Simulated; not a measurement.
# Cs2TiClF6, r2SCAN: a self-consistent calculation at fixed positions

Program: an electronic-structure code (development build), plane waves with its own PAW datasets. The cell is disordered. It was generated, and needn't be a real material.

## Input

Lengths are in Å, energies in eV and positions fractional. Keys for the starting density, mixing and convergence are left out.

```yaml
crystal:
  lattice:
    - [5.782795, -0.529666, 0.440758]
    - [-0.753738, 6.666451, 0.279978]
    - [0.347469, 0.680044, 4.946715]
  atoms:
    - { symbol: Cs, position: [0.575264, 0.814267, 0.583369] }
    - { symbol: Cs, position: [0.010542, 0.654196, 0.081306] }
    - { symbol: Ti, position: [0.05107, 0.180429, 0.744645] }
    - { symbol: Cl, position: [0.672175, 0.267555, 0.382371] }
    - { symbol: F, position: [0.471076, 0.603859, 0.150321] }
    - { symbol: F, position: [0.446341, 0.385868, 0.579929] }
    - { symbol: F, position: [0.965517, 0.123081, 0.271104] }
    - { symbol: F, position: [0.527951, 0.37849, 0.961803] }
    - { symbol: F, position: [0.340916, 0.13432, 0.013479] }
    - { symbol: F, position: [0.750331, 0.361825, 0.719947] }
kpoints:
  mp_grid: { grid: [3, 3, 4], shift: [0.0, 0.0, 0.0] }
magnetization:
  spin_polarized: false
scf:
  occupations: { method: fermi_dirac }
  lower_state_search: "off"
hamiltonian:
  pseudopotentials: { kind: paw }
  xc: r2scan
basis:
  ecutwfc: 500
```

## Result

- Free energy: -19808.9410 eV per cell, -1980.8941 eV per atom (its zero depends on the PAW datasets)
- Energy extrapolated to zero smearing: -19808.7878 eV per cell
- Valence electrons: 79
- k-points at the start of the run: 19
- Spin: not polarised

Electrons near each atom are the smooth valence density's integral over a sphere (radii in Å: Cs 1.40, Ti 1.40, Cl 1.28, F 0.96). The spheres may overlap, only waves up to 11 Å⁻¹ are summed, and the values aren't ionic charges.

| Atom | Electrons |
|---|---|
| Cs 1 | 6.73 |
| Cs 2 | 6.71 |
| Ti 3 | 10.26 |
| Cl 4 | 6.29 |
| F 5 | 6.68 |
| F 6 | 6.68 |
| F 7 | 6.66 |
| F 8 | 6.63 |
| F 9 | 6.64 |
| F 10 | 6.70 |

Long-wave Fourier components of the smooth valence density, as its integral over the cell times exp(-iG·r), in electrons:

| h k l | d, Å | Re | Im |
|---|---|---|---|
| 0 1 0 | 6.448 | -7.80 | -23.0 |
| 1 0 0 | 5.624 | -9.16 | 4.51 |
| 0 0 1 | 4.862 | 4.74 | 4.34 |
| 1 -1 0 | 4.811 | 13.5 | -2.53 |
| 0 1 1 | 4.319 | 7.61 | 0.57 |
| 1 0 1 | 4.034 | -0.49 | -9.20 |
| 1 1 0 | 3.831 | 16.6 | -8.08 |
| 0 1 -1 | 3.555 | -12.0 | 3.62 |
| 1 1 1 | 3.426 | 2.84 | -2.82 |
| 1 -1 -1 | 3.425 | -0.07 | -11.7 |
| 1 -1 1 | 3.414 | 6.01 | -8.72 |
| 1 0 -1 | 3.402 | 0.40 | -9.19 |
| 0 2 0 | 3.224 | -10.8 | -5.85 |
| 1 -2 0 | 3.117 | 8.86 | 14.9 |

This state isn't known to be the ground state.
